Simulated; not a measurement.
# KRbP2, PBE: a self-consistent calculation at fixed positions

Program: an electronic-structure code (development build), plane waves with its own PAW datasets. The cell is a known structure type with other elements put in, at an estimated volume. It was generated, and needn't be a real material.

## Input

Lengths are in Å, energies in eV and positions fractional. Keys for the starting density, mixing and convergence are left out.

```yaml
crystal:
  lattice:
    - [4.115799, 0.0, 0.0]
    - [-2.057899, 3.564388, 0.0]
    - [-2.057899, 1.188129, 7.485451]
  atoms:
    - { symbol: K, position: [0.0, 0.0, 0.0] }
    - { symbol: Rb, position: [0.5, 0.5, 0.5] }
    - { symbol: P, position: [0.2343, 0.7657, 0.7029] }
    - { symbol: P, position: [0.7657, 0.2343, 0.2971] }
kpoints:
  mp_grid: { grid: [5, 5, 3], shift: [0.5, 0.5, 0.0] }
magnetization:
  spin_polarized: false
scf:
  occupations: { method: fermi_dirac }
  lower_state_search: "off"
hamiltonian:
  pseudopotentials: { kind: paw }
  xc: pbe
basis:
  ecutwfc: 420
```

## Result

- Free energy: -6312.1746 eV per cell, -1578.0437 eV per atom (its zero depends on the PAW datasets)
- Energy extrapolated to zero smearing: -6312.0913 eV per cell
- Valence electrons: 28
- k-points at the start of the run: 24
- Spin: not polarised

Electrons near each atom are the smooth valence density's integral over a sphere (radii in Å: K 1.40, Rb 1.40, P 1.39). The spheres may overlap, only waves up to 11 Å⁻¹ are summed, and the values aren't ionic charges.

| Atom | Electrons |
|---|---|
| K 1 | 7.87 |
| Rb 2 | 7.70 |
| P 3 | 4.13 |
| P 4 | 4.13 |

Long-wave Fourier components of the smooth valence density, as its integral over the cell times exp(-iG·r), in electrons:

| h k l | d, Å | Re | Im |
|---|---|---|---|
| 0 0 1 | 7.486 | -2.35 | 0.00 |
| 0 0 2 | 3.743 | 6.95 | 0.00 |
| 0 1 0 | 3.520 | 1.25 | 0.00 |
| 1 0 0 | 3.520 | 1.25 | 0.00 |
| 1 -1 -1 | 3.520 | 1.26 | 0.00 |
| 0 1 1 | 3.397 | 6.03 | 0.00 |
| 1 -1 0 | 3.397 | 6.01 | 0.00 |
| 1 0 -1 | 3.397 | 6.03 | 0.00 |
| 0 1 -1 | 3.009 | 12.5 | 0.00 |
| 1 0 1 | 3.009 | 12.5 | 0.00 |
| 1 -1 -2 | 3.009 | 12.5 | 0.00 |
| 0 1 2 | 2.792 | 2.32 | 0.00 |
| 1 0 -2 | 2.792 | 2.32 | 0.00 |
| 1 -1 1 | 2.792 | 2.32 | 0.00 |

This state isn't known to be the ground state.
